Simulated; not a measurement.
# Pd4Co4O8, PBE +U: a self-consistent calculation at fixed positions

Program: an electronic-structure code (development build), plane waves with its own PAW datasets. The cell is strained, with displaced atoms. It was generated, and needn't be a real material.

## Input

Lengths are in Å, energies in eV and positions fractional. Keys for the starting density, mixing and convergence are left out.

```yaml
crystal:
  lattice:
    - [2.820426, 5.018967, 0.171597]
    - [-2.841271, 5.031002, 0.053656]
    - [1.537224, 0.97071, 6.03029]
  atoms:
    - { symbol: Pd, position: [0.005092, 0.98769, 0.000152] }
    - { symbol: Pd, position: [0.00414, 0.494513, 0.984329] }
    - { symbol: Pd, position: [0.498021, 0.991704, 0.00595] }
    - { symbol: Pd, position: [0.501496, 0.502125, 0.000437] }
    - { symbol: Co, position: [0.998151, 0.24819, 0.508722] }
    - { symbol: Co, position: [0.974168, 0.765133, 0.492158] }
    - { symbol: Co, position: [0.509164, 0.250507, 0.505205] }
    - { symbol: Co, position: [0.493857, 0.746114, 0.510873] }
    - { symbol: O, position: [0.408389, 0.056512, 0.320194] }
    - { symbol: O, position: [0.397844, 0.545055, 0.340042] }
    - { symbol: O, position: [0.905638, 0.027065, 0.32293] }
    - { symbol: O, position: [0.877238, 0.553551, 0.352526] }
    - { symbol: O, position: [0.122353, 0.438799, 0.669154] }
    - { symbol: O, position: [0.113134, 0.931203, 0.654111] }
    - { symbol: O, position: [0.61424, 0.45224, 0.659131] }
    - { symbol: O, position: [0.610125, 0.944481, 0.672826] }
kpoints:
  mp_grid: { grid: [4, 4, 3], shift: [0.0, 0.0, 0.0] }
magnetization:
  spin_polarized: true
scf:
  occupations: { method: fermi_dirac, width: 0.1346 }
hamiltonian:
  pseudopotentials: { kind: paw }
  xc: pbe
  hubbard:
    projectors: atomic
    sites:
      - { species: Co, l: d, u: 3.38, j: 0.77 }
      - { species: Pd, l: d, u: 1.64, j: 0.8 }
basis:
  ecutwfc: 420
```

## Result

- Free energy: -52920.4845 eV per cell, -3307.5303 eV per atom (its zero depends on the PAW datasets)
- Energy extrapolated to zero smearing: -52920.3491 eV per cell
- Valence electrons: 188
- k-points at the start of the run: 26
- Spin: collinear
- Total spin moment of the cell: about 0.0 μB

Electrons near each atom are the smooth valence density's integral over a sphere (radii in Å: Pd 1.40, Co 1.39, O 0.95). The spheres may overlap, only waves up to 11 Å⁻¹ are summed, and the values aren't ionic charges. The spin moments are the program's own, from other spheres that don't overlap.

| Atom | Electrons | Spin moment, μB |
|---|---|---|
| Pd 1 | 17.42 | -0.01 |
| Pd 2 | 17.42 | 0.00 |
| Pd 3 | 17.53 | 0.00 |
| Pd 4 | 17.33 | 0.00 |
| Co 5 | 17.61 | 0.01 |
| Co 6 | 18.07 | 0.01 |
| Co 7 | 17.78 | 0.00 |
| Co 8 | 18.05 | -0.01 |
| O 9 | 5.70 | 0.00 |
| O 10 | 5.68 | 0.00 |
| O 11 | 5.76 | -0.01 |
| O 12 | 5.72 | 0.01 |
| O 13 | 5.73 | 0.00 |
| O 14 | 5.73 | -0.01 |
| O 15 | 5.76 | 0.00 |
| O 16 | 5.75 | 0.00 |

Long-wave Fourier components of the smooth valence density, as its integral over the cell times exp(-iG·r), in electrons:

| h k l | d, Å | Re | Im |
|---|---|---|---|
| 0 0 1 | 5.974 | -20.8 | 2.41 |
| 1 1 0 | 4.942 | 1.04 | 0.03 |
| 0 1 0 | 4.886 | 1.03 | 2.56 |
| 1 0 0 | 4.673 | -0.92 | 2.23 |
| 1 0 1 | 4.421 | 0.58 | -3.02 |
| 1 1 1 | 4.203 | 0.83 | -1.83 |
| 0 1 -1 | 4.095 | -0.64 | 3.63 |
| 0 1 1 | 3.531 | 0.98 | -2.12 |
| 1 1 -1 | 3.506 | -3.58 | 0.46 |
| 1 0 -1 | 3.220 | -0.56 | -4.20 |
| 0 0 2 | 2.987 | 79.1 | -1.67 |
| 1 0 2 | 2.980 | -0.32 | 7.24 |
| 1 2 0 | 2.888 | -0.18 | 4.06 |
| 2 1 1 | 2.833 | 4.51 | 0.85 |

This state isn't known to be the ground state.
